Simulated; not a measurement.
# F6Hf, revPBE: a self-consistent calculation at fixed positions

Program: an electronic-structure code (development build), plane waves with its own PAW datasets. The cell is a crystal's, with a point defect. It was generated, and needn't be a real material.

## Input

Lengths are in Å, energies in eV and positions fractional. Keys for the starting density, mixing and convergence are left out.

```yaml
crystal:
  lattice:
    - [-0.005358, 3.945087, 3.966024]
    - [3.892073, 0.035373, 3.925293]
    - [3.951974, 3.964256, -0.024527]
  atoms:
    - { symbol: F, position: [0.263231, 0.210771, 0.775001] }
    - { symbol: F, position: [0.717589, 0.759273, 0.261769] }
    - { symbol: F, position: [0.791622, 0.231264, 0.234149] }
    - { symbol: F, position: [0.25327, 0.759723, 0.732829] }
    - { symbol: F, position: [0.252641, 0.75275, 0.24784] }
    - { symbol: F, position: [0.716196, 0.272789, 0.741364] }
    - { symbol: Hf, position: [0.00737, 0.018543, 0.972057] }
kpoints:
  mp_grid: { grid: [4, 4, 4], shift: [0.5, 0.5, 0.0] }
magnetization:
  spin_polarized: false
scf:
  occupations: { method: fermi_dirac, width: 0.1015 }
  lower_state_search: "off"
hamiltonian:
  pseudopotentials: { kind: paw }
  xc: revpbe
basis:
  ecutwfc: 420
```

## Result

- Free energy: -20588.4600 eV per cell, -2941.2086 eV per atom (its zero depends on the PAW datasets)
- Energy extrapolated to zero smearing: -20588.2395 eV per cell
- Valence electrons: 68
- k-points at the start of the run: 32
- Spin: not polarised

Electrons near each atom are the smooth valence density's integral over a sphere (radii in Å: F 0.96, Hf 1.40). The spheres may overlap, only waves up to 11 Å⁻¹ are summed, and the values aren't ionic charges.

| Atom | Electrons |
|---|---|
| F 1 | 6.78 |
| F 2 | 6.50 |
| F 3 | 6.68 |
| F 4 | 6.62 |
| F 5 | 6.55 |
| F 6 | 6.56 |
| Hf 7 | 24.99 |

Long-wave Fourier components of the smooth valence density, as its integral over the cell times exp(-iG·r), in electrons:

| h k l | d, Å | Re | Im |
|---|---|---|---|
| 0 0 1 | 4.589 | 20.9 | 3.64 |
| 1 0 0 | 4.559 | 19.2 | -1.49 |
| 1 1 1 | 4.551 | 19.2 | 0.12 |
| 0 1 0 | 4.497 | 23.0 | -2.23 |
| 1 1 0 | 3.958 | 31.9 | -6.25 |
| 1 0 1 | 3.937 | 31.8 | -0.15 |
| 0 1 1 | 3.924 | 32.0 | -1.24 |
| 1 0 -1 | 2.810 | 6.25 | -2.30 |
| 1 1 2 | 2.799 | 5.94 | 0.44 |
| 2 1 1 | 2.797 | 6.40 | -4.63 |
| 0 1 -1 | 2.785 | 5.98 | -6.53 |
| 1 2 1 | 2.764 | 6.17 | -3.57 |
| 1 -1 0 | 2.760 | 6.31 | 0.71 |
| 1 1 -1 | 2.395 | 13.9 | -5.05 |

This state isn't known to be the ground state.
